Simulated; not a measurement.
# Ca2Ni2Ga4, PBE: a self-consistent calculation at fixed positions

Program: an electronic-structure code (development build), plane waves with its own PAW datasets. The cell matches entry 8103269 of the Crystallography Open Database, at 1.031 times its volume per atom.

## Input

Lengths are in Å, energies in eV and positions fractional. Keys for the starting density, mixing and convergence are left out.

```yaml
crystal:
  lattice:
    - [4.099712, 0.0, 0.0]
    - [2.049856, -5.235473, 0.0]
    - [0.0, 0.0, -7.031079]
  atoms:
    - { symbol: Ca, position: [0.4421, 0.1158, 0.25] }
    - { symbol: Ca, position: [0.5579, 0.8842, 0.75] }
    - { symbol: Ni, position: [0.2814, 0.4372, 0.75] }
    - { symbol: Ni, position: [0.7186, 0.5628, 0.25] }
    - { symbol: Ga, position: [0.1608, 0.6784, 0.4432] }
    - { symbol: Ga, position: [0.8392, 0.3216, 0.9432] }
    - { symbol: Ga, position: [0.8392, 0.3216, 0.5568] }
    - { symbol: Ga, position: [0.1608, 0.6784, 0.0568] }
kpoints:
  mp_grid: { grid: [5, 4, 3], shift: [0.0, 0.5, 0.5] }
magnetization:
  spin_polarized: false
scf:
  occupations: { method: fermi_dirac }
  lower_state_search: "off"
hamiltonian:
  pseudopotentials: { kind: paw }
  xc: pbe
basis:
  ecutwfc: 420
```

## Result

- Free energy: -30449.3007 eV per cell, -3806.1626 eV per atom (its zero depends on the PAW datasets)
- Energy extrapolated to zero smearing: -30449.2305 eV per cell
- Valence electrons: 108
- k-points at the start of the run: 20
- Spin: not polarised

Electrons near each atom are the smooth valence density's integral over a sphere (radii in Å: Ca 1.40, Ni 1.38, Ga 1.40). The spheres may overlap, only waves up to 11 Å⁻¹ are summed, and the values aren't ionic charges.

| Atom | Electrons |
|---|---|
| Ca 1 | 8.48 |
| Ca 2 | 8.48 |
| Ni 3 | 17.76 |
| Ni 4 | 17.76 |
| Ga 5 | 12.07 |
| Ga 6 | 12.07 |
| Ga 7 | 12.07 |
| Ga 8 | 12.07 |

Long-wave Fourier components of the smooth valence density, as its integral over the cell times exp(-iG·r), in electrons:

| h k l | d, Å | Re | Im |
|---|---|---|---|
| 0 1 0 | 5.236 | -38.1 | 0.00 |
| 0 1 1 | 4.199 | 15.8 | 0.00 |
| 0 1 -1 | 4.199 | -15.8 | 0.00 |
| 1 0 0 | 3.817 | 3.35 | 0.00 |
| 1 1 0 | 3.817 | 3.35 | 0.00 |
| 0 0 2 | 3.515 | -12.2 | 0.00 |
| 1 0 1 | 3.355 | 12.4 | 0.00 |
| 1 0 -1 | 3.355 | -12.4 | 0.00 |
| 1 1 1 | 3.355 | -12.4 | 0.00 |
| 1 1 -1 | 3.355 | 12.4 | 0.00 |
| 0 1 2 | 2.919 | 4.93 | 0.00 |
| 0 1 -2 | 2.919 | 4.93 | 0.00 |
| 1 2 0 | 2.658 | -23.9 | 0.00 |
| 1 -1 0 | 2.658 | -23.9 | 0.00 |

This state isn't known to be the ground state.
